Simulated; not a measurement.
# Bi2Te2S, r2SCAN: a self-consistent calculation at fixed positions

Program: an electronic-structure code (development build), plane waves with its own PAW datasets. The cell is a slab in vacuum. It was generated, and needn't be a real material.

## Input

Lengths are in Å, energies in eV and positions fractional. Keys for the starting density, mixing and convergence are left out.

```yaml
crystal:
  lattice:
    - [4.454282, 0.0, 0.0]
    - [-0.024316, -10.68947, 0.0]
    - [0.0, 0.0, 11.1736]
  atoms:
    - { symbol: Bi, position: [0.528502, 0.180694, 0.037181] }
    - { symbol: Bi, position: [0.071688, 0.875666, 0.220657] }
    - { symbol: Te, position: [0.055882, 0.393797, 0.102144] }
    - { symbol: Te, position: [0.560232, 0.681237, 0.15209] }
    - { symbol: S, position: [0.558713, 0.075022, 0.296987] }
kpoints:
  mp_grid: { grid: [4, 2, 1], shift: [0.5, 0.5, 0.0] }
magnetization:
  spin_polarized: false
scf:
  occupations: { method: fermi_dirac }
  lower_state_search: "off"
hamiltonian:
  pseudopotentials: { kind: paw }
  xc: r2scan
basis:
  ecutwfc: 500
```

## Result

- Free energy: -39714.8640 eV per cell, -7942.9728 eV per atom (its zero depends on the PAW datasets)
- Energy extrapolated to zero smearing: -39714.7976 eV per cell
- Valence electrons: 68
- k-points at the start of the run: 4
- Spin: not polarised

Electrons near each atom are the smooth valence density's integral over a sphere (radii in Å: Bi 1.40, Te 1.40, S 1.32). The spheres may overlap, only waves up to 11 Å⁻¹ are summed, and the values aren't ionic charges.

| Atom | Electrons |
|---|---|
| Bi 1 | 12.55 |
| Bi 2 | 12.53 |
| Te 3 | 13.86 |
| Te 4 | 13.94 |
| S 5 | 4.95 |

Long-wave Fourier components of the smooth valence density, as its integral over the cell times exp(-iG·r), in electrons:

| h k l | d, Å | Re | Im |
|---|---|---|---|
| 0 0 1 | 11.174 | 35.6 | -44.3 |
| 0 1 0 | 10.690 | 2.50 | -1.05 |
| 0 1 1 | 7.724 | 2.37 | -12.1 |
| 0 1 -1 | 7.724 | -16.3 | -5.35 |
| 0 0 2 | 5.587 | -5.20 | -32.5 |
| 0 2 0 | 5.345 | -10.3 | 1.76 |
| 0 1 2 | 4.951 | -4.93 | -9.40 |
| 0 1 -2 | 4.951 | -10.5 | -32.8 |
| 0 2 1 | 4.822 | -5.18 | 3.33 |
| 0 2 -1 | 4.822 | -15.3 | -5.02 |
| 1 0 0 | 4.454 | -4.67 | -0.94 |
| 1 0 1 | 4.138 | -5.96 | -1.03 |
| 1 0 -1 | 4.138 | -3.04 | 0.66 |
| 1 -1 0 | 4.115 | -4.05 | -0.13 |

This state isn't known to be the ground state.
